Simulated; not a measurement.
# Ir2Y6, a composed functional: a self-consistent calculation at fixed positions

Program: an electronic-structure code (development build), plane waves with its own PAW datasets. The cell is a known structure type with other elements put in, then strained and with its atoms displaced. It was generated, and needn't be a real material.

## Input

Lengths are in Å, energies in eV and positions fractional. Keys for the starting density, mixing and convergence are left out.

```yaml
crystal:
  lattice:
    - [6.02515, 0.010034, -0.100701]
    - [0.010034, 5.889026, 0.101354]
    - [-0.100701, 0.101354, 5.949966]
  atoms:
    - { symbol: Ir, position: [0.003977, 0.995956, 0.99622] }
    - { symbol: Ir, position: [0.493432, 0.494397, 0.510516] }
    - { symbol: "Y", position: [0.256974, 0.996008, 0.50789] }
    - { symbol: "Y", position: [0.490963, 0.755137, 0.003335] }
    - { symbol: "Y", position: [0.755013, 0.004317, 0.501318] }
    - { symbol: "Y", position: [0.49824, 0.247156, 0.007438] }
    - { symbol: "Y", position: [0.005626, 0.498121, 0.757412] }
    - { symbol: "Y", position: [0.998928, 0.493584, 0.249012] }
kpoints:
  mp_grid: { grid: [2, 2, 2], shift: [0, 0, 0] }
magnetization:
  spin_polarized: false
scf:
  occupations: { method: fermi_dirac, width: 0.096 }
hamiltonian:
  pseudopotentials: { kind: paw }
  xc:
    exchange: pbe
    correlation: pbe
    exx: { coeff: 0.241, omega: 0.126 }
basis:
  ecutwfc: 420
```

## Result

The hybrid ran on the mesh above. Its free energy and density were then corrected to a 3×3×3 mesh, by adding the change that a PBE run showed between the two meshes.

- Free energy: -46979.8731 eV per cell, -5872.4841 eV per atom (its zero depends on the PAW datasets)
- Valence electrons: 100
- k-points at the start of the run: 8
- Spin: not polarised

Electrons near each atom are the smooth valence density's integral over a sphere (radii in Å: Ir 1.40, Y 1.40). The spheres may overlap, only waves up to 11 Å⁻¹ are summed, and the values aren't ionic charges.

| Atom | Electrons |
|---|---|
| Ir 1 | 15.69 |
| Ir 2 | 15.68 |
| Y 3 | 8.86 |
| Y 4 | 8.87 |
| Y 5 | 8.85 |
| Y 6 | 8.88 |
| Y 7 | 8.87 |
| Y 8 | 8.86 |

Long-wave Fourier components of the smooth valence density, as its integral over the cell times exp(-iG·r), in electrons:

| h k l | d, Å | Re | Im |
|---|---|---|---|
| 1 0 0 | 6.022 | -0.08 | -1.85 |
| 0 0 1 | 5.945 | 0.50 | 1.25 |
| 0 1 0 | 5.886 | 0.46 | -0.63 |
| 1 0 -1 | 4.304 | 11.5 | -0.23 |
| 0 1 1 | 4.256 | 11.2 | 0.67 |
| 1 1 0 | 4.219 | 11.8 | 0.83 |
| 1 -1 0 | 4.201 | 10.4 | 0.01 |
| 1 0 1 | 4.161 | 12.6 | -0.38 |
| 0 1 -1 | 4.113 | 11.9 | 0.95 |
| 1 -1 -1 | 3.511 | -0.53 | -1.72 |
| 1 1 1 | 3.442 | -0.63 | 0.18 |
| 1 1 -1 | 3.439 | -0.47 | -1.88 |
| 1 -1 1 | 3.356 | -0.47 | 0.36 |
| 2 0 0 | 3.011 | 30.3 | 1.48 |

This state isn't known to be the ground state.
